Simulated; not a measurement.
# Br2Cl8Cs2, a composed functional: a self-consistent calculation at fixed positions

Program: an electronic-structure code (development build), plane waves with its own PAW datasets. The cell is a known structure type with other elements put in, then strained and with its atoms displaced. It was generated, and needn't be a real material.

## Input

Lengths are in Å, energies in eV and positions fractional. Keys for the starting density, mixing and convergence are left out.

```yaml
crystal:
  lattice:
    - [-0.017638, 7.1985, -0.016234]
    - [7.246347, -0.017638, -0.041153]
    - [3.660114, 3.608482, -7.907073]
  atoms:
    - { symbol: Br, position: [0.365253, 0.10214, 0.767452] }
    - { symbol: Br, position: [0.611596, 0.872054, 0.269079] }
    - { symbol: Cl, position: [0.703761, 0.357347, 0.565484] }
    - { symbol: Cl, position: [0.876984, 0.729492, 0.092407] }
    - { symbol: Cl, position: [0.224119, 0.057351, 0.574573] }
    - { symbol: Cl, position: [0.551074, 0.182533, 0.091457] }
    - { symbol: Cl, position: [0.304662, 0.627912, 0.399347] }
    - { symbol: Cl, position: [0.138935, 0.29268, 0.911575] }
    - { symbol: Cl, position: [0.815431, 0.942331, 0.399048] }
    - { symbol: Cl, position: [0.432937, 0.803183, 0.915677] }
    - { symbol: Cs, position: [0.820503, 0.627452, 0.770661] }
    - { symbol: Cs, position: [0.107888, 0.35343, 0.266625] }
kpoints:
  mp_grid: { grid: [3, 3, 3], shift: [0.5, 0.0, 0.0] }
magnetization:
  spin_polarized: false
scf:
  occupations: { method: fermi_dirac }
  lower_state_search: "off"
hamiltonian:
  pseudopotentials: { kind: paw }
  xc: { exchange: r2scan, correlation: pbesol }
basis:
  ecutwfc: 500
```

## Result

- Free energy: -25686.1883 eV per cell, -2140.5157 eV per atom (its zero depends on the PAW datasets)
- Energy extrapolated to zero smearing: -25685.9847 eV per cell
- Valence electrons: 88
- k-points at the start of the run: 14
- Spin: not polarised

Electrons near each atom are the smooth valence density's integral over a sphere (radii in Å: Br 1.40, Cl 1.28, Cs 1.40). The spheres may overlap, only waves up to 11 Å⁻¹ are summed, and the values aren't ionic charges.

| Atom | Electrons |
|---|---|
| Br 1 | 5.90 |
| Br 2 | 5.89 |
| Cl 3 | 6.15 |
| Cl 4 | 6.15 |
| Cl 5 | 6.14 |
| Cl 6 | 6.14 |
| Cl 7 | 6.13 |
| Cl 8 | 6.13 |
| Cl 9 | 6.16 |
| Cl 10 | 6.19 |
| Cs 11 | 6.70 |
| Cs 12 | 6.72 |

Long-wave Fourier components of the smooth valence density, as its integral over the cell times exp(-iG·r), in electrons:

| h k l | d, Å | Re | Im |
|---|---|---|---|
| 0 0 1 | 7.878 | -0.16 | -2.52 |
| 0 1 1 | 6.612 | 3.17 | 1.20 |
| 1 0 1 | 6.559 | 2.55 | -2.77 |
| 0 1 0 | 6.555 | 4.89 | 0.03 |
| 1 0 0 | 6.536 | -2.94 | 0.04 |
| 1 -1 0 | 5.119 | 1.49 | -0.15 |
| 1 1 1 | 5.094 | 1.56 | 0.24 |
| 1 -1 -1 | 4.302 | -19.3 | -1.43 |
| 1 1 2 | 4.300 | 20.2 | -0.01 |
| 1 -1 1 | 4.283 | 16.9 | -0.01 |
| 0 1 2 | 4.276 | -6.77 | -3.30 |
| 1 1 0 | 4.256 | -17.9 | -2.83 |
| 1 0 2 | 4.252 | 7.21 | -0.52 |
| 1 0 -1 | 4.234 | -5.79 | 1.28 |

This state isn't known to be the ground state.
